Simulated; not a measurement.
# CoCeGe3, PBE +U: a self-consistent calculation at fixed positions

Program: an electronic-structure code (development build), plane waves with its own PAW datasets. The cell is strained, with displaced atoms. It was generated, and needn't be a real material.

## Input

Lengths are in Å, energies in eV and positions fractional. Keys for the starting density, mixing and convergence are left out.

```yaml
crystal:
  lattice:
    - [0.044467, 4.437409, 0.02655]
    - [4.375594, 0.044467, 0.003212]
    - [2.206376, 2.210726, -4.953361]
  atoms:
    - { symbol: Co, position: [0.989219, 0.992554, 0.984579], spin: 3.0 }
    - { symbol: Ce, position: [0.38679, 0.320014, 0.32279], spin: -1.0 }
    - { symbol: Ge, position: [0.737814, 0.748391, 0.503222] }
    - { symbol: Ge, position: [0.639553, 0.127659, 0.789091] }
    - { symbol: Ge, position: [0.071676, 0.561752, 0.872724] }
kpoints:
  mp_grid: { grid: [5, 5, 4], shift: [0.0, 0.5, 0.0] }
magnetization:
  spin_polarized: true
scf:
  occupations: { method: gaussian, width: 0.2569 }
hamiltonian:
  pseudopotentials: { kind: paw }
  xc: pbe
  hubbard:
    projectors: all-electron-ortho-atomic
    sites:
      - { species: Ce, l: f, u_eff: 7.31 }
      - { species: Co, l: d, u_eff: 4.08 }
basis:
  ecutwfc: 420
```

## Result

- Free energy: -24584.9327 eV per cell, -4916.9865 eV per atom (its zero depends on the PAW datasets)
- Energy extrapolated to zero smearing: -24584.9058 eV per cell
- Valence electrons: 71
- k-points at the start of the run: 51
- Spin: collinear
- Total spin moment of the cell: about -0.2 μB

Electrons near each atom are the smooth valence density's integral over a sphere (radii in Å: Co 1.39, Ce 1.40, Ge 1.40). The spheres may overlap, only waves up to 11 Å⁻¹ are summed, and the values aren't ionic charges. The spin moments are the program's own, from other spheres that don't overlap.

| Atom | Electrons | Spin moment, μB |
|---|---|---|
| Co 1 | 17.06 | 1.04 |
| Ce 2 | 9.30 | -1.02 |
| Ge 3 | 12.99 | -0.02 |
| Ge 4 | 13.17 | -0.02 |
| Ge 5 | 13.14 | -0.02 |

Long-wave Fourier components of the smooth valence density, as its integral over the cell times exp(-iG·r), in electrons:

| h k l | d, Å | Re | Im |
|---|---|---|---|
| 0 0 1 | 4.968 | 10.7 | 14.6 |
| 1 0 0 | 4.069 | 11.2 | 11.4 |
| 1 0 1 | 4.033 | 13.6 | -3.23 |
| 0 1 0 | 4.006 | 8.79 | 1.93 |
| 0 1 1 | 4.002 | 9.30 | -2.72 |
| 1 1 1 | 3.147 | 8.18 | 6.32 |
| 1 -1 0 | 3.084 | 7.33 | 0.32 |
| 1 1 0 | 2.670 | -3.18 | 19.7 |
| 1 0 -1 | 2.669 | 24.3 | -12.0 |
| 1 1 2 | 2.647 | -11.4 | -13.2 |
| 0 1 -1 | 2.642 | 7.48 | -8.81 |
| 0 1 2 | 2.639 | 9.54 | 12.8 |
| 1 0 2 | 2.639 | 20.0 | 10.7 |
| 1 -1 -1 | 2.629 | -4.60 | 17.4 |

This state isn't known to be the ground state. An open f shell has many self-consistent states, and a run often ends in a higher one.
